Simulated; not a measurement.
# Ni2Hg2, LDA with spin-orbit coupling: a self-consistent calculation at fixed positions

Program: an electronic-structure code (development build), plane waves with its own PAW datasets. The cell is strained, with displaced atoms. It was generated, and needn't be a real material.

## Input

Lengths are in Å, energies in eV and positions fractional. Keys for the starting density, mixing and convergence are left out.

```yaml
crystal:
  lattice:
    - [4.175316, -0.037588, 0.022526]
    - [-0.037588, 4.163346, 0.134621]
    - [0.016761, 0.100169, 3.173441]
  atoms:
    - { symbol: Ni, position: [0.986429, 0.469711, 0.517937], spin: 2, spin_axis: [0.00528, 0.03155, 0.99949] }
    - { symbol: Ni, position: [0.551719, 0.993721, 0.420825], spin: 2, spin_axis: [0.00528, 0.03155, 0.99949] }
    - { symbol: Hg, position: [0.955438, 0.004819, 0.942296] }
    - { symbol: Hg, position: [0.392063, 0.503512, 0.036108] }
kpoints:
  mp_grid: { grid: [4, 4, 6], shift: [0.0, 0.5, 0.0] }
magnetization:
  noncollinear: true
  spin_orbit: true
scf:
  occupations: { method: fermi_dirac }
hamiltonian:
  pseudopotentials: { kind: paw_fr }
  xc: lda
basis:
  ecutwfc: 420
```

## Result

- Free energy: -38668.3236 eV per cell, -9667.0809 eV per atom (its zero depends on the PAW datasets)
- Energy extrapolated to zero smearing: -38668.2872 eV per cell
- Valence electrons: 76
- k-points at the start of the run: 96
- Spin: spinor wavefunctions, with every site's spin moment under 0.01 μB

Electrons near each atom are the smooth valence density's integral over a sphere (radii in Å: Ni 1.38, Hg 1.40). The spheres may overlap, only waves up to 11 Å⁻¹ are summed, and the values aren't ionic charges.

| Atom | Electrons |
|---|---|
| Ni 1 | 18.18 |
| Ni 2 | 18.06 |
| Hg 3 | 19.10 |
| Hg 4 | 19.03 |

Long-wave Fourier components of the smooth valence density, as its integral over the cell times exp(-iG·r), in electrons:

| h k l | d, Å | Re | Im |
|---|---|---|---|
| 1 0 0 | 4.175 | 3.57 | 0.85 |
| 0 1 0 | 4.157 | 0.26 | -2.45 |
| 0 0 1 | 3.168 | -1.36 | -3.43 |
| 1 -1 0 | 2.973 | -4.99 | 18.1 |
| 1 1 0 | 2.918 | -4.45 | 10.6 |
| 0 1 1 | 2.601 | 1.49 | 0.75 |
| 1 0 1 | 2.538 | -1.24 | 4.24 |
| 1 0 -1 | 2.510 | 0.23 | -20.6 |
| 0 1 -1 | 2.446 | 0.14 | 3.07 |
| 1 -1 -1 | 2.210 | 33.0 | -1.87 |
| 1 1 1 | 2.206 | 37.6 | 13.0 |
| 1 -1 1 | 2.129 | 35.9 | 8.19 |
| 1 1 -1 | 2.092 | 31.2 | 1.87 |
| 2 0 0 | 2.087 | 28.0 | 7.62 |

This state isn't known to be the ground state.
